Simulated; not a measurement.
# La3In, PBE with spin-orbit coupling: a self-consistent calculation at fixed positions

Program: an electronic-structure code (development build), plane waves with its own PAW datasets. The cell is strained, with displaced atoms. It was generated, and needn't be a real material.

## Input

Lengths are in Å, energies in eV and positions fractional. Keys for the starting density, mixing and convergence are left out.

```yaml
crystal:
  lattice:
    - [5.176991, 0.025141, -0.021284]
    - [0.025141, 5.039901, 0.04074]
    - [-0.021284, 0.04074, 5.06619]
  atoms:
    - { symbol: La, position: [0.990868, 0.497851, 0.494572] }
    - { symbol: La, position: [0.506553, 0.995017, 0.499861] }
    - { symbol: La, position: [0.496077, 0.513619, 0.983058] }
    - { symbol: In, position: [0.985968, 0.003519, 0.996617] }
kpoints:
  mp_grid: { grid: [4, 4, 4], shift: [0.0, 0.5, 0.5] }
magnetization:
  noncollinear: true
  spin_orbit: true
scf:
  occupations: { method: fermi_dirac, width: 0.0293 }
hamiltonian:
  pseudopotentials: { kind: paw_fr }
  xc: pbe
basis:
  ecutwfc: 420
```

## Result

- Free energy: -24367.1824 eV per cell, -6091.7956 eV per atom (its zero depends on the PAW datasets)
- Energy extrapolated to zero smearing: -24367.1737 eV per cell
- Valence electrons: 46
- k-points at the start of the run: 32
- Spin: spinor wavefunctions, with every site's spin moment under 0.01 μB

Electrons near each atom are the smooth valence density's integral over a sphere (radii in Å: La 1.40, In 1.40). The spheres may overlap, only waves up to 11 Å⁻¹ are summed, and the values aren't ionic charges.

| Atom | Electrons |
|---|---|
| La 1 | 8.27 |
| La 2 | 8.28 |
| La 3 | 8.28 |
| In 4 | 11.47 |

Long-wave Fourier components of the smooth valence density, as its integral over the cell times exp(-iG·r), in electrons:

| h k l | d, Å | Re | Im |
|---|---|---|---|
| 1 0 0 | 5.177 | 3.07 | 1.51 |
| 0 0 1 | 5.066 | 3.10 | 0.76 |
| 0 1 0 | 5.039 | 3.17 | 0.54 |
| 1 0 -1 | 3.636 | 3.59 | 0.68 |
| 1 1 0 | 3.629 | 3.58 | -0.06 |
| 1 0 1 | 3.605 | 3.61 | -0.41 |
| 0 1 1 | 3.602 | 3.59 | -0.04 |
| 1 -1 0 | 3.593 | 3.54 | 1.68 |
| 0 1 -1 | 3.544 | 3.70 | 0.33 |
| 1 1 1 | 2.958 | 18.9 | 1.20 |
| 1 -1 -1 | 2.955 | 18.9 | 0.42 |
| 1 1 -1 | 2.942 | 18.8 | -0.20 |
| 1 -1 1 | 2.907 | 18.3 | 1.79 |
| 2 0 0 | 2.588 | 15.3 | 1.37 |

This state isn't known to be the ground state.
